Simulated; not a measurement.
# K4O6Bi4, PBE: a self-consistent calculation at fixed positions

Program: an electronic-structure code (development build), plane waves with its own PAW datasets. The cell is disordered. It was generated, and needn't be a real material.

## Input

Lengths are in Å, energies in eV and positions fractional. Keys for the starting density, mixing and convergence are left out.

```yaml
crystal:
  lattice:
    - [6.442795, -0.136901, 0.570774]
    - [0.095465, 7.020539, -2.18716]
    - [-0.660854, 0.402689, 7.363985]
  atoms:
    - { symbol: K, position: [0.674147, 0.228077, 0.226592] }
    - { symbol: K, position: [0.915013, 0.780732, 0.237409] }
    - { symbol: K, position: [0.639267, 0.642025, 0.610826] }
    - { symbol: K, position: [0.174951, 0.347004, 0.456419] }
    - { symbol: O, position: [0.066954, 0.716175, 0.618909] }
    - { symbol: O, position: [0.474885, 0.735874, 0.266099] }
    - { symbol: O, position: [0.041169, 0.784252, 0.881965] }
    - { symbol: O, position: [0.852843, 0.106495, 0.517776] }
    - { symbol: O, position: [0.271399, 0.78716, 0.460397] }
    - { symbol: O, position: [0.310136, 0.955576, 0.281873] }
    - { symbol: Bi, position: [0.494803, 0.066961, 0.599951] }
    - { symbol: Bi, position: [0.076718, 0.067072, 0.764547] }
    - { symbol: Bi, position: [0.393614, 0.903312, 0.953091] }
    - { symbol: Bi, position: [0.838382, 0.406591, 0.884562] }
kpoints:
  mp_grid: { grid: [3, 3, 3], shift: [0.5, 0.0, 0.5] }
magnetization:
  spin_polarized: false
scf:
  occupations: { method: fermi_dirac }
  lower_state_search: "off"
hamiltonian:
  pseudopotentials: { kind: paw }
  xc: pbe
basis:
  ecutwfc: 420
```

## Result

- Free energy: -59127.9513 eV per cell, -4223.4251 eV per atom (its zero depends on the PAW datasets)
- Energy extrapolated to zero smearing: -59127.7926 eV per cell
- Valence electrons: 132
- k-points at the start of the run: 14
- Spin: not polarised

Electrons near each atom are the smooth valence density's integral over a sphere (radii in Å: K 1.40, O 0.95, Bi 1.40). The spheres may overlap, only waves up to 11 Å⁻¹ are summed, and the values aren't ionic charges.

| Atom | Electrons |
|---|---|
| K 1 | 7.87 |
| K 2 | 7.87 |
| K 3 | 7.88 |
| K 4 | 7.85 |
| O 5 | 5.36 |
| O 6 | 5.32 |
| O 7 | 5.41 |
| O 8 | 5.49 |
| O 9 | 5.34 |
| O 10 | 5.38 |
| Bi 11 | 12.76 |
| Bi 12 | 12.79 |
| Bi 13 | 12.76 |
| Bi 14 | 12.83 |

Long-wave Fourier components of the smooth valence density, as its integral over the cell times exp(-iG·r), in electrons:

| h k l | d, Å | Re | Im |
|---|---|---|---|
| 0 0 1 | 7.178 | -11.7 | 16.4 |
| 0 1 0 | 7.125 | 27.7 | 9.70 |
| 1 0 0 | 6.465 | 2.68 | -4.58 |
| 0 1 -1 | 5.821 | -10.0 | -1.47 |
| 1 -1 0 | 4.874 | -25.0 | -16.0 |
| 1 0 -1 | 4.830 | 4.59 | -7.03 |
| 1 0 1 | 4.778 | 5.21 | 18.7 |
| 1 1 0 | 4.707 | 3.44 | -22.9 |
| 0 1 1 | 4.532 | 2.80 | 6.97 |
| 1 -1 1 | 4.370 | -1.52 | -9.11 |
| 1 1 -1 | 4.284 | -7.88 | -13.7 |
| 1 -1 -1 | 3.763 | -15.5 | -13.7 |
| 1 1 1 | 3.661 | 14.8 | -14.4 |
| 0 0 2 | 3.589 | -1.94 | 6.05 |

This state isn't known to be the ground state.
